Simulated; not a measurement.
# Te2W4Fe, r2SCAN: a self-consistent calculation at fixed positions

Program: an electronic-structure code (development build), plane waves with its own PAW datasets. The cell is a crystal's, with a point defect. It was generated, and needn't be a real material.

## Input

Lengths are in Å, energies in eV and positions fractional. Keys for the starting density, mixing and convergence are left out.

```yaml
crystal:
  lattice:
    - [-3.222734, 0.096879, 3.239052]
    - [3.171435, -0.049195, 3.187753]
    - [-0.146074, 6.278553, 0.047684]
  atoms:
    - { symbol: Te, position: [0.03828, 0.009698, 0.974285] }
    - { symbol: Te, position: [0.513437, 0.493567, 0.500047] }
    - { symbol: W, position: [0.978975, 0.502284, 0.25002] }
    - { symbol: W, position: [0.53124, 0.978287, 0.772567] }
    - { symbol: W, position: [0.040244, 0.494102, 0.764785] }
    - { symbol: W, position: [0.482085, 0.971671, 0.225708] }
    - { symbol: Fe, position: [0.526441, 0.454496, 0.969849] }
kpoints:
  mp_grid: { grid: [4, 4, 3], shift: [0.5, 0.0, 0.5] }
magnetization:
  spin_polarized: false
scf:
  occupations: { method: gaussian, width: 0.1417 }
  lower_state_search: "off"
hamiltonian:
  pseudopotentials: { kind: paw }
  xc: r2scan
basis:
  ecutwfc: 500
```

## Result

- Free energy: -60054.9966 eV per cell, -8579.2852 eV per atom (its zero depends on the PAW datasets)
- Energy extrapolated to zero smearing: -60054.9511 eV per cell
- Valence electrons: 104
- k-points at the start of the run: 24
- Spin: not polarised

Electrons near each atom are the smooth valence density's integral over a sphere (radii in Å: Te 1.40, W 1.40, Fe 1.40). The spheres may overlap, only waves up to 11 Å⁻¹ are summed, and the values aren't ionic charges.

| Atom | Electrons |
|---|---|
| Te 1 | 14.67 |
| Te 2 | 14.44 |
| W 3 | 12.34 |
| W 4 | 12.64 |
| W 5 | 12.59 |
| W 6 | 12.39 |
| Fe 7 | 16.05 |

Long-wave Fourier components of the smooth valence density, as its integral over the cell times exp(-iG·r), in electrons:

| h k l | d, Å | Re | Im |
|---|---|---|---|
| 0 0 1 | 6.273 | 19.0 | 4.99 |
| 1 0 0 | 4.566 | -14.0 | -0.02 |
| 0 1 0 | 4.496 | -13.4 | -2.05 |
| 1 0 1 | 3.770 | 8.03 | -2.36 |
| 0 1 -1 | 3.693 | 9.82 | -2.91 |
| 1 0 -1 | 3.618 | 6.22 | -0.72 |
| 0 1 1 | 3.616 | 12.8 | -3.74 |
| 1 1 0 | 3.213 | 0.11 | -3.02 |
| 1 -1 0 | 3.194 | -0.43 | -4.02 |
| 0 0 2 | 3.136 | -0.18 | 8.80 |
| 1 -1 1 | 2.901 | 3.26 | -0.84 |
| 1 1 1 | 2.877 | 3.05 | 2.21 |
| 1 1 -1 | 2.843 | 12.0 | -4.25 |
| 1 -1 -1 | 2.795 | 10.3 | -8.38 |

This state isn't known to be the ground state.
